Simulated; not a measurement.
# Sr2F2Zn2P2, PBE: a self-consistent calculation at fixed positions

Program: an electronic-structure code (development build), plane waves with its own PAW datasets. The cell is strained, with displaced atoms. It was generated, and needn't be a real material.

## Input

Lengths are in Å, energies in eV and positions fractional. Keys for the starting density, mixing and convergence are left out.

```yaml
crystal:
  lattice:
    - [3.995608, -0.02785, 0.040324]
    - [-0.02785, 4.058584, -0.052156]
    - [0.090133, -0.11658, 9.231287]
  atoms:
    - { symbol: Sr, position: [0.247682, 0.24469, 0.340876] }
    - { symbol: Sr, position: [0.750682, 0.750078, 0.656607] }
    - { symbol: F, position: [0.247492, 0.757175, 0.498438] }
    - { symbol: F, position: [0.766846, 0.245151, 0.504887] }
    - { symbol: Zn, position: [0.257795, 0.739215, 0.998162] }
    - { symbol: Zn, position: [0.745781, 0.247831, 0.00179] }
    - { symbol: P, position: [0.751532, 0.751519, 0.167824] }
    - { symbol: P, position: [0.254008, 0.247358, 0.836185] }
kpoints:
  mp_grid: { grid: [5, 5, 2], shift: [0.0, 0.0, 0.5] }
magnetization:
  spin_polarized: false
scf:
  occupations: { method: fermi_dirac }
  lower_state_search: "off"
hamiltonian:
  pseudopotentials: { kind: paw }
  xc: pbe
basis:
  ecutwfc: 420
```

## Result

- Free energy: -16864.2131 eV per cell, -2108.0266 eV per atom (its zero depends on the PAW datasets)
- Energy extrapolated to zero smearing: -16864.2126 eV per cell
- Valence electrons: 68
- k-points at the start of the run: 25
- Spin: not polarised

Electrons near each atom are the smooth valence density's integral over a sphere (radii in Å: Sr 1.40, F 0.96, Zn 1.40, P 1.39). The spheres may overlap, only waves up to 11 Å⁻¹ are summed, and the values aren't ionic charges.

| Atom | Electrons |
|---|---|
| Sr 1 | 8.05 |
| Sr 2 | 8.05 |
| F 3 | 6.73 |
| F 4 | 6.73 |
| Zn 5 | 11.27 |
| Zn 6 | 11.27 |
| P 7 | 4.54 |
| P 8 | 4.55 |

Long-wave Fourier components of the smooth valence density, as its integral over the cell times exp(-iG·r), in electrons:

| h k l | d, Å | Re | Im |
|---|---|---|---|
| 0 0 1 | 9.228 | 3.97 | 0.01 |
| 0 0 2 | 4.614 | 24.1 | -0.27 |
| 0 1 0 | 4.057 | 0.25 | -0.02 |
| 1 0 0 | 3.995 | 0.09 | -0.02 |
| 0 1 -1 | 3.749 | 3.92 | -0.01 |
| 1 0 1 | 3.692 | -6.55 | -0.21 |
| 0 1 1 | 3.680 | -5.96 | -0.31 |
| 1 0 -1 | 3.640 | 3.48 | 0.02 |
| 0 1 -2 | 3.086 | -11.5 | -0.09 |
| 0 0 3 | 3.076 | 11.4 | 0.74 |
| 1 0 2 | 3.050 | 12.8 | -0.04 |
| 0 1 2 | 3.009 | 10.8 | 0.17 |
| 1 0 -2 | 2.991 | -12.4 | 0.07 |
| 1 -1 0 | 2.866 | -15.0 | 1.09 |

This state isn't known to be the ground state.
